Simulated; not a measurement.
# Si12Ag8Li12, a composed functional: a self-consistent calculation at fixed positions

Program: an electronic-structure code (development build), plane waves with its own PAW datasets. The cell is strained, with displaced atoms. It was generated, and needn't be a real material.

## Input

Lengths are in Å, energies in eV and positions fractional. Keys for the starting density, mixing and convergence are left out.

```yaml
crystal:
  lattice:
    - [6.025042, 0.076401, -6.113402]
    - [0.013421, 6.1791, -0.061867]
    - [6.053341, -0.049559, 6.141201]
  atoms:
    - { symbol: Si, position: [0.996671, 0.250317, 0.256483] }
    - { symbol: Si, position: [0.502625, 0.254384, 0.746687] }
    - { symbol: Si, position: [0.257153, 0.260158, 0.000307] }
    - { symbol: Si, position: [0.751303, 0.248173, 0.491548] }
    - { symbol: Si, position: [0.998761, 0.747467, 0.754796] }
    - { symbol: Si, position: [0.500446, 0.747665, 0.249034] }
    - { symbol: Si, position: [0.248722, 0.744124, 0.501986] }
    - { symbol: Si, position: [0.756135, 0.754447, 0.006197] }
    - { symbol: Ag, position: [0.993326, 0.994213, 0.003817] }
    - { symbol: Ag, position: [0.502688, 0.989745, 0.494133] }
    - { symbol: Ag, position: [0.998464, 0.989571, 0.499079] }
    - { symbol: Ag, position: [0.485402, 0.005353, 0.006285] }
    - { symbol: Ag, position: [0.253972, 0.505185, 0.254866] }
    - { symbol: Ag, position: [0.756322, 0.50152, 0.743872] }
    - { symbol: Ag, position: [0.257751, 0.511562, 0.754315] }
    - { symbol: Ag, position: [0.749105, 0.504735, 0.247799] }
    - { symbol: Li, position: [0.249066, 0.999035, 0.753616] }
    - { symbol: Li, position: [0.752667, 0.001364, 0.247681] }
    - { symbol: Li, position: [0.246888, 0.984891, 0.247955] }
    - { symbol: Li, position: [0.751714, 0.997584, 0.753357] }
    - { symbol: Li, position: [0.000353, 0.498483, 0.498267] }
    - { symbol: Li, position: [0.493065, 0.477352, 0.999126] }
    - { symbol: Li, position: [0.998299, 0.494426, 0.995375] }
    - { symbol: Li, position: [0.500796, 0.513764, 0.495082] }
    - { symbol: Si, position: [0.997124, 0.763704, 0.246306] }
    - { symbol: Si, position: [0.492795, 0.757611, 0.758971] }
    - { symbol: Si, position: [0.005551, 0.237788, 0.752811] }
    - { symbol: Si, position: [0.494415, 0.247999, 0.247889] }
    - { symbol: Li, position: [0.255281, 0.243839, 0.504991] }
    - { symbol: Li, position: [0.748482, 0.249088, 0.001073] }
    - { symbol: Li, position: [0.245956, 0.752218, 0.996955] }
    - { symbol: Li, position: [0.743856, 0.749024, 0.505027] }
kpoints:
  mp_grid: { grid: [2, 3, 2], shift: [0.0, 0.0, 0.0] }
magnetization:
  spin_polarized: false
scf:
  occupations: { method: fermi_dirac }
  lower_state_search: "off"
hamiltonian:
  pseudopotentials: { kind: paw }
  xc: { exchange: r2scan, correlation: pbe }
basis:
  ecutwfc: 500
```

## Result

- Free energy: -70957.0827 eV per cell, -2217.4088 eV per atom (its zero depends on the PAW datasets)
- Energy extrapolated to zero smearing: -70956.9629 eV per cell
- Valence electrons: 236
- k-points at the start of the run: 8
- Spin: not polarised

Electrons near each atom are the smooth valence density's integral over a sphere (radii in Å: Si 1.40, Ag 1.40, Li 1.40). The spheres may overlap, only waves up to 11 Å⁻¹ are summed, and the values aren't ionic charges.

| Atom | Electrons |
|---|---|
| Si 1 | 3.26 |
| Si 2 | 3.24 |
| Si 3 | 3.32 |
| Si 4 | 3.26 |
| Si 5 | 3.30 |
| Si 6 | 3.33 |
| Si 7 | 3.31 |
| Si 8 | 3.28 |
| Ag 9 | 18.34 |
| Ag 10 | 18.29 |
| Ag 11 | 18.32 |
| Ag 12 | 18.34 |
| Ag 13 | 18.31 |
| Ag 14 | 18.26 |
| Ag 15 | 18.33 |
| Ag 16 | 18.31 |
| Li 17 | 2.99 |
| Li 18 | 3.03 |
| Li 19 | 2.96 |
| Li 20 | 2.93 |
| Li 21 | 2.93 |
| Li 22 | 3.01 |
| Li 23 | 2.95 |
| Li 24 | 2.96 |
| Si 25 | 3.33 |
| Si 26 | 3.27 |
| Si 27 | 3.24 |
| Si 28 | 3.31 |
| Li 29 | 2.81 |
| Li 30 | 2.83 |
| Li 31 | 2.91 |
| Li 32 | 2.89 |

Long-wave Fourier components of the smooth valence density, as its integral over the cell times exp(-iG·r), in electrons:

| h k l | d, Å | Re | Im |
|---|---|---|---|
| 0 0 1 | 8.622 | -0.02 | -2.01 |
| 1 0 0 | 8.582 | -0.62 | -0.66 |
| 0 1 0 | 6.178 | 0.42 | 4.75 |
| 1 0 -1 | 6.126 | -0.42 | -2.98 |
| 1 0 1 | 6.039 | 0.63 | -0.54 |
| 1 1 0 | 5.056 | 2.27 | 1.27 |
| 0 1 -1 | 5.048 | 0.89 | -0.62 |
| 0 1 1 | 4.996 | 0.38 | -3.96 |
| 1 -1 0 | 4.973 | -0.03 | -1.52 |
| 1 1 -1 | 4.395 | 0.20 | 0.43 |
| 1 1 1 | 4.328 | 0.42 | 2.04 |
| 0 0 2 | 4.311 | 0.28 | 0.09 |
| 1 -1 1 | 4.309 | -0.18 | -2.93 |
| 1 -1 -1 | 4.307 | -0.30 | -1.86 |

This state isn't known to be the ground state.
